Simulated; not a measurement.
# Au, a composed functional: a self-consistent calculation at fixed positions

Program: an electronic-structure code (development build), plane waves with its own PAW datasets. The cell is a known structure type with other elements put in, then strained and with its atoms displaced. It was generated, and needn't be a real material.

## Input

Lengths are in Å, energies in eV and positions fractional. Keys for the starting density, mixing and convergence are left out.

```yaml
crystal:
  lattice:
    - [-0.01015, 2.009404, 2.011603]
    - [1.981217, 0.009554, 1.991899]
    - [2.003072, 2.011555, -0.012301]
  atoms:
    - { symbol: Au, position: [0.0001, 0.006122, 0.012877] }
kpoints:
  mp_grid: { grid: [5, 5, 5], shift: [0, 0, 0] }
magnetization:
  spin_polarized: false
scf:
  occupations: { method: fermi_dirac, width: 0.1238 }
hamiltonian:
  pseudopotentials: { kind: paw }
  xc: { preset: r2scan0, exx: 0.284 }
basis:
  ecutwfc: 500
```

## Result

The hybrid ran on the mesh above. Its free energy and density were then corrected to a 8×8×8 mesh, by adding the change that an r2SCAN run showed between the two meshes.

- Free energy: -13160.0932 eV per cell, -13160.0932 eV per atom (its zero depends on the PAW datasets)
- Valence electrons: 19
- k-points at the start of the run: 63
- Spin: not polarised

Electrons near each atom are the smooth valence density's integral over a sphere (radii in Å: Au 1.40). The spheres may overlap, only waves up to 11 Å⁻¹ are summed, and the values aren't ionic charges.

| Atom | Electrons |
|---|---|
| Au 1 | 18.01 |

Long-wave Fourier components of the smooth valence density, as its integral over the cell times exp(-iG·r), in electrons:

| h k l | d, Å | Re | Im |
|---|---|---|---|
| 0 0 1 | 2.328 | 8.88 | -0.72 |
| 1 0 0 | 2.324 | 8.89 | -0.01 |
| 1 1 1 | 2.308 | 8.75 | -1.05 |
| 0 1 0 | 2.294 | 8.73 | -0.34 |
| 1 1 0 | 2.008 | 7.14 | -0.28 |
| 1 0 1 | 2.006 | 7.10 | -0.58 |
| 0 1 1 | 1.997 | 7.03 | -0.84 |
| 1 0 -1 | 1.427 | 3.26 | 0.26 |
| 2 1 1 | 1.422 | 3.20 | -0.39 |
| 1 1 2 | 1.419 | 3.15 | -0.64 |
| 0 1 -1 | 1.416 | 3.19 | 0.14 |
| 1 -1 0 | 1.411 | 3.15 | 0.12 |
| 1 2 1 | 1.405 | 3.07 | -0.49 |
| 2 1 0 | 1.216 | 1.78 | -0.07 |

This state isn't known to be the ground state.
